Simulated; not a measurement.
# Cu2S5, HSE06: a self-consistent calculation at fixed positions

Program: an electronic-structure code (development build), plane waves with its own PAW datasets. The system is an isolated atom, molecule or cluster in a periodic box.

## Input

Lengths are in Å, energies in eV and positions fractional. Keys for the starting density, mixing and convergence are left out.

```yaml
crystal:
  lattice:
    - [16.806428, 0.0, 0.0]
    - [0.0, 16.806428, 0.0]
    - [0.0, 0.0, 16.806428]
  atoms:
    - { symbol: Cu, position: [0.5, 0.5, 0.5] }
    - { symbol: S, position: [0.582149256, 0.419096655, 0.420764831] }
    - { symbol: S, position: [0.417850744, 0.580903345, 0.420764831] }
    - { symbol: S, position: [0.419096655, 0.417850744, 0.579235169] }
    - { symbol: S, position: [0.580903345, 0.582149256, 0.579235169] }
    - { symbol: Cu, position: [0.5, 0.66180669, 0.341529662] }
    - { symbol: S, position: [0.582149256, 0.742710034, 0.420764831] }
kpoints:
  mp_grid: { grid: [1, 1, 1], shift: [0, 0, 0] }
magnetization:
  spin_polarized: false
scf:
  occupations: { method: fermi_dirac }
hamiltonian:
  pseudopotentials: { kind: paw }
  xc: hse06
basis:
  ecutwfc: 420
```

## Result

- Free energy: -17747.5552 eV per cell, -2535.3650 eV per atom (its zero depends on the PAW datasets)
- Valence electrons: 68
- k-points at the start of the run: 1
- Spin: not polarised

Electrons near each atom are the smooth valence density's integral over a sphere (radii in Å: Cu 1.40, S 1.32). The spheres may overlap, only waves up to 11 Å⁻¹ are summed, and the values aren't ionic charges.

| Atom | Electrons |
|---|---|
| Cu 1 | 18.44 |
| S 2 | 4.84 |
| S 3 | 4.99 |
| S 4 | 4.85 |
| S 5 | 4.82 |
| Cu 6 | 18.11 |
| S 7 | 4.86 |

Long-wave Fourier components of the smooth valence density, as its integral over the cell times exp(-iG·r), in electrons:

| h k l | d, Å | Re | Im |
|---|---|---|---|
| 0 0 1 | 16.806 | -54.8 | -18.4 |
| 0 1 0 | 16.806 | -49.3 | 21.7 |
| 1 0 0 | 16.806 | -63.0 | 2.92 |
| 0 1 1 | 11.884 | 57.4 | -5.34 |
| 0 1 -1 | 11.884 | 25.7 | -21.9 |
| 1 0 1 | 11.884 | 51.9 | 15.3 |
| 1 0 -1 | 11.884 | 49.2 | -20.3 |
| 1 1 0 | 11.884 | 43.0 | -20.8 |
| 1 -1 0 | 11.884 | 48.6 | 20.5 |
| 1 1 1 | 9.703 | -51.6 | 3.56 |
| 1 1 -1 | 9.703 | -20.8 | 22.2 |
| 1 -1 1 | 9.703 | -25.8 | -19.6 |
| 1 -1 -1 | 9.703 | -56.2 | -5.63 |
| 0 0 2 | 8.403 | 25.7 | 21.1 |

This state isn't known to be the ground state.
